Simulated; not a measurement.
# K3GaF6, r2SCAN: a self-consistent calculation at fixed positions

Program: an electronic-structure code (development build), plane waves with its own PAW datasets. The cell is a known structure type with other elements put in, then strained and with its atoms displaced. It was generated, and needn't be a real material.

## Input

Lengths are in Å, energies in eV and positions fractional. Keys for the starting density, mixing and convergence are left out.

```yaml
crystal:
  lattice:
    - [0.000427, 4.566571, 4.576856]
    - [4.568874, 0.001562, 4.575722]
    - [4.567626, 4.564188, 0.00281]
  atoms:
    - { symbol: K, position: [0.830975, 0.732651, 0.721764] }
    - { symbol: K, position: [0.269115, 0.268044, 0.217105] }
    - { symbol: K, position: [0.990181, 0.009525, 0.948381] }
    - { symbol: Ga, position: [0.521316, 0.491438, 0.45479] }
    - { symbol: F, position: [0.26431, 0.689762, 0.728966] }
    - { symbol: F, position: [0.744315, 0.328622, 0.676684] }
    - { symbol: F, position: [0.723724, 0.250469, 0.319991] }
    - { symbol: F, position: [0.307905, 0.743208, 0.296169] }
    - { symbol: F, position: [0.717074, 0.712053, 0.275371] }
    - { symbol: F, position: [0.268215, 0.342937, 0.701892] }
kpoints:
  mp_grid: { grid: [4, 4, 4], shift: [0.0, 0.0, 0.0] }
magnetization:
  spin_polarized: false
scf:
  occupations: { method: fermi_dirac }
  lower_state_search: "off"
hamiltonian:
  pseudopotentials: { kind: paw }
  xc: r2scan
basis:
  ecutwfc: 500
```

## Result

- Free energy: -13287.5509 eV per cell, -1328.7551 eV per atom (its zero depends on the PAW datasets)
- Energy extrapolated to zero smearing: -13287.5509 eV per cell
- Valence electrons: 82
- k-points at the start of the run: 36
- Spin: not polarised

Electrons near each atom are the smooth valence density's integral over a sphere (radii in Å: K 1.40, Ga 1.40, F 0.96). The spheres may overlap, only waves up to 11 Å⁻¹ are summed, and the values aren't ionic charges.

| Atom | Electrons |
|---|---|
| K 1 | 7.79 |
| K 2 | 7.77 |
| K 3 | 7.86 |
| Ga 4 | 13.46 |
| F 5 | 6.73 |
| F 6 | 6.73 |
| F 7 | 6.78 |
| F 8 | 6.79 |
| F 9 | 6.74 |
| F 10 | 6.75 |

Long-wave Fourier components of the smooth valence density, as its integral over the cell times exp(-iG·r), in electrons:

| h k l | d, Å | Re | Im |
|---|---|---|---|
| 1 1 1 | 5.278 | -18.2 | 1.52 |
| 1 0 0 | 5.277 | -7.53 | 1.27 |
| 0 1 0 | 5.276 | -16.6 | 0.32 |
| 0 0 1 | 5.274 | -15.2 | -0.64 |
| 1 1 0 | 4.575 | 18.3 | 2.65 |
| 0 1 1 | 4.568 | 17.3 | -0.80 |
| 1 0 1 | 4.565 | 18.4 | 6.54 |
| 1 2 1 | 3.233 | 16.9 | -4.10 |
| 2 1 1 | 3.233 | 15.6 | 4.21 |
| 1 0 -1 | 3.232 | 12.8 | -14.9 |
| 0 1 -1 | 3.230 | 17.5 | 2.77 |
| 1 -1 0 | 3.229 | 13.9 | -0.78 |
| 1 1 2 | 3.229 | 16.5 | 11.2 |
| 2 2 1 | 2.759 | -0.24 | -1.41 |

This state isn't known to be the ground state.
